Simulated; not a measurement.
# MnCo, PBE: a self-consistent calculation at fixed positions

Program: an electronic-structure code (development build), plane waves with its own PAW datasets. The cell is a known structure type with other elements put in, at an estimated volume. It was generated, and needn't be a real material.

## Input

Lengths are in Å, energies in eV and positions fractional. Keys for the starting density, mixing and convergence are left out.

```yaml
crystal:
  lattice:
    - [3.5469636, 1.7734818, 1.7734818]
    - [1.7734818, 3.5469636, 1.7734818]
    - [1.7734818, 1.7734818, 3.5469636]
  atoms:
    - { symbol: Mn, position: [0.0, 0.0, 0.0], spin: 3.0, spin_axis: [0.0, 0.0, 1.0] }
    - { symbol: Co, position: [0.5, 0.5, 0.5], spin: 2.0, spin_axis: [0.86603, 0.0, -0.5] }
kpoints:
  mp_grid: { grid: [8, 8, 8], shift: [0.5, 0.5, 0.5] }
magnetization:
  noncollinear: true
  spin_orbit: false
scf:
  occupations: { method: fermi_dirac, width: 0.0816 }
hamiltonian:
  pseudopotentials: { kind: paw }
  xc: pbe
basis:
  ecutwfc: 420
```

## Result

The moments were held by a constraint that the input above leaves out: spin_locking {"lock_directions": true}.

- Free energy: -9024.7736 eV per cell, -4512.3868 eV per atom (its zero depends on the PAW datasets)
- Energy extrapolated to zero smearing: -9024.7383 eV per cell
- Valence electrons: 32
- k-points at the start of the run: 60
- Spin: spinor wavefunctions
- Total spin moment of the cell: about (0.6, 0.0, 0.5) μB

Electrons near each atom are the smooth valence density's integral over a sphere (radii in Å: Mn 1.40, Co 1.39). The spheres may overlap, only waves up to 11 Å⁻¹ are summed, and the values aren't ionic charges. The spin moments are the program's own, under a smooth weight round each atom that overlaps its neighbours', so an atom can show some of a neighbour's spin and they needn't add up to the total.

| Atom | Electrons | Spin moment (x, y, z), μB |
|---|---|---|
| Mn 1 | 15.05 | 0.01, 0.00, 0.80 |
| Co 2 | 17.04 | 0.60, 0.00, -0.32 |

Long-wave Fourier components of the smooth valence density, as its integral over the cell times exp(-iG·r), in electrons:

| h k l | d, Å | Re | Im |
|---|---|---|---|
| 1 1 1 | 4.096 | -2.15 | 0.00 |
| 0 0 1 | 2.139 | -2.14 | 0.00 |
| 0 1 0 | 2.139 | -2.14 | 0.00 |
| 1 0 0 | 2.139 | -2.14 | 0.00 |
| 0 1 1 | 2.048 | 17.3 | 0.00 |
| 1 0 1 | 2.048 | 17.3 | 0.00 |
| 1 1 0 | 2.048 | 17.3 | 0.00 |
| 2 2 2 | 2.048 | 17.3 | 0.00 |
| 1 1 2 | 1.774 | 15.0 | 0.00 |
| 2 1 1 | 1.774 | 15.0 | 0.00 |
| 1 2 1 | 1.774 | 15.0 | 0.00 |
| 2 1 2 | 1.627 | -1.95 | 0.00 |
| 2 2 1 | 1.627 | -1.95 | 0.00 |
| 1 2 2 | 1.627 | -1.95 | 0.00 |
